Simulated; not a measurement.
# Y2Ge2K2S8, PBE: a self-consistent calculation at fixed positions

Program: an electronic-structure code (development build), plane waves with its own PAW datasets. The cell matches entry 1563693 of the Crystallography Open Database, at 1.018 times its volume per atom.

## Input

Lengths are in Å, energies in eV and positions fractional. Keys for the starting density, mixing and convergence are left out.

```yaml
crystal:
  lattice:
    - [6.466073, 0.0, 0.0]
    - [0.0, 6.680335, 0.0]
    - [-2.687082, 0.0, 8.235733]
  atoms:
    - { symbol: "Y", position: [0.23042, 0.48217, 0.55148] }
    - { symbol: "Y", position: [0.76958, 0.98217, 0.44852] }
    - { symbol: Ge, position: [0.77893, 0.51702, 0.67611] }
    - { symbol: Ge, position: [0.22107, 0.01702, 0.32389] }
    - { symbol: K, position: [0.26569, 0.5009, 0.06317] }
    - { symbol: K, position: [0.73431, 0.0009, 0.93683] }
    - { symbol: S, position: [0.5771, 0.5186, 0.83662] }
    - { symbol: S, position: [0.4229, 0.0186, 0.16338] }
    - { symbol: S, position: [0.0282, 0.75584, 0.7201] }
    - { symbol: S, position: [0.9718, 0.25584, 0.2799] }
    - { symbol: S, position: [0.9861, 0.24658, 0.70269] }
    - { symbol: S, position: [0.0139, 0.74658, 0.29731] }
    - { symbol: S, position: [0.56673, 0.5804, 0.42636] }
    - { symbol: S, position: [0.43327, 0.0804, 0.57364] }
kpoints:
  mp_grid: { grid: [3, 3, 3], shift: [0.5, 0.0, 0.0] }
magnetization:
  spin_polarized: false
scf:
  occupations: { method: fermi_dirac }
  lower_state_search: "off"
hamiltonian:
  pseudopotentials: { kind: paw }
  xc: pbe
basis:
  ecutwfc: 420
```

## Result

- Free energy: -26597.0766 eV per cell, -1899.7912 eV per atom (its zero depends on the PAW datasets)
- Energy extrapolated to zero smearing: -26597.0766 eV per cell
- Valence electrons: 116
- k-points at the start of the run: 10
- Spin: not polarised

Electrons near each atom are the smooth valence density's integral over a sphere (radii in Å: Y 1.40, Ge 1.40, K 1.40, S 1.32). The spheres may overlap, only waves up to 11 Å⁻¹ are summed, and the values aren't ionic charges.

| Atom | Electrons |
|---|---|
| Y 1 | 8.76 |
| Y 2 | 8.76 |
| Ge 3 | 13.49 |
| Ge 4 | 13.49 |
| K 5 | 7.81 |
| K 6 | 7.81 |
| S 7 | 5.39 |
| S 8 | 5.39 |
| S 9 | 5.40 |
| S 10 | 5.40 |
| S 11 | 5.41 |
| S 12 | 5.41 |
| S 13 | 5.40 |
| S 14 | 5.40 |

Long-wave Fourier components of the smooth valence density, as its integral over the cell times exp(-iG·r), in electrons:

| h k l | d, Å | Re | Im |
|---|---|---|---|
| 0 0 1 | 8.236 | -24.4 | 0.00 |
| 1 0 0 | 6.147 | 6.91 | 0.00 |
| 1 0 -1 | 5.877 | 16.7 | 0.00 |
| 0 1 1 | 5.188 | -0.86 | -24.7 |
| 0 1 -1 | 5.188 | 0.86 | 24.7 |
| 1 1 0 | 4.524 | -3.89 | -1.56 |
| 1 -1 0 | 4.524 | 3.89 | -1.56 |
| 1 1 -1 | 4.412 | 4.78 | 9.80 |
| 1 -1 -1 | 4.412 | -4.78 | 9.80 |
| 1 0 1 | 4.325 | -26.9 | 0.00 |
| 0 0 2 | 4.118 | -6.17 | 0.00 |
| 1 0 -2 | 4.051 | -10.9 | 0.00 |
| 1 1 1 | 3.631 | 1.91 | 7.48 |
| 1 -1 1 | 3.631 | -1.91 | 7.48 |

This state isn't known to be the ground state.
